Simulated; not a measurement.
# Nb2P2, a composed functional: a self-consistent calculation at fixed positions

Program: an electronic-structure code (development build), plane waves with its own PAW datasets. The cell is strained, with displaced atoms. It was generated, and needn't be a real material.

## Input

Lengths are in Å, energies in eV and positions fractional. Keys for the starting density, mixing and convergence are left out.

```yaml
crystal:
  lattice:
    - [0.002506, 3.349554, -0.020824]
    - [3.366668, 0.002506, 0.006735]
    - [1.673061, 1.711665, -5.760157]
  atoms:
    - { symbol: Nb, position: [0.981641, 0.960471, 0.005254] }
    - { symbol: Nb, position: [0.744463, 0.258485, 0.496614] }
    - { symbol: P, position: [0.511743, 0.484086, 0.015569] }
    - { symbol: P, position: [0.237209, 0.735233, 0.498949] }
kpoints:
  mp_grid: { grid: [4, 4, 2], shift: [0, 0, 0] }
magnetization:
  spin_polarized: false
scf:
  occupations: { method: fermi_dirac }
hamiltonian:
  pseudopotentials: { kind: paw }
  xc:
    exchange: hjs_pbesol
    correlation: pbesol
    exx: { coeff: 0.221, omega: 0.21 }
basis:
  ecutwfc: 420
```

## Result

The hybrid ran on the mesh above. Its free energy and density were then corrected to a 6×6×3 mesh, by adding the change that a PBEsol run showed between the two meshes.

- Free energy: -10512.5209 eV per cell, -2628.1302 eV per atom (its zero depends on the PAW datasets)
- Valence electrons: 36
- k-points at the start of the run: 20
- Spin: not polarised

Electrons near each atom are the smooth valence density's integral over a sphere (radii in Å: Nb 1.40, P 1.39). The spheres may overlap, only waves up to 11 Å⁻¹ are summed, and the values aren't ionic charges.

| Atom | Electrons |
|---|---|
| Nb 1 | 11.67 |
| Nb 2 | 11.65 |
| P 3 | 5.14 |
| P 4 | 5.10 |

Long-wave Fourier components of the smooth valence density, as its integral over the cell times exp(-iG·r), in electrons:

| h k l | d, Å | Re | Im |
|---|---|---|---|
| 0 0 1 | 5.753 | -0.02 | -0.97 |
| 0 1 0 | 3.235 | 4.44 | -3.63 |
| 0 1 1 | 3.228 | 5.57 | 6.87 |
| 1 0 1 | 3.227 | 5.51 | -4.29 |
| 1 0 0 | 3.205 | 5.13 | 6.30 |
| 0 0 2 | 2.876 | 16.1 | -0.45 |
| 1 0 2 | 2.538 | 4.04 | 4.91 |
| 0 1 -1 | 2.535 | 4.63 | 5.62 |
| 0 1 2 | 2.525 | 4.03 | -3.20 |
| 1 0 -1 | 2.507 | 4.18 | -3.43 |
| 1 1 1 | 2.376 | -0.26 | 1.35 |
| 1 -1 0 | 2.373 | -0.03 | -1.22 |
| 1 -1 1 | 2.202 | 9.74 | -0.41 |
| 1 1 2 | 2.201 | 9.66 | 1.38 |

This state isn't known to be the ground state.
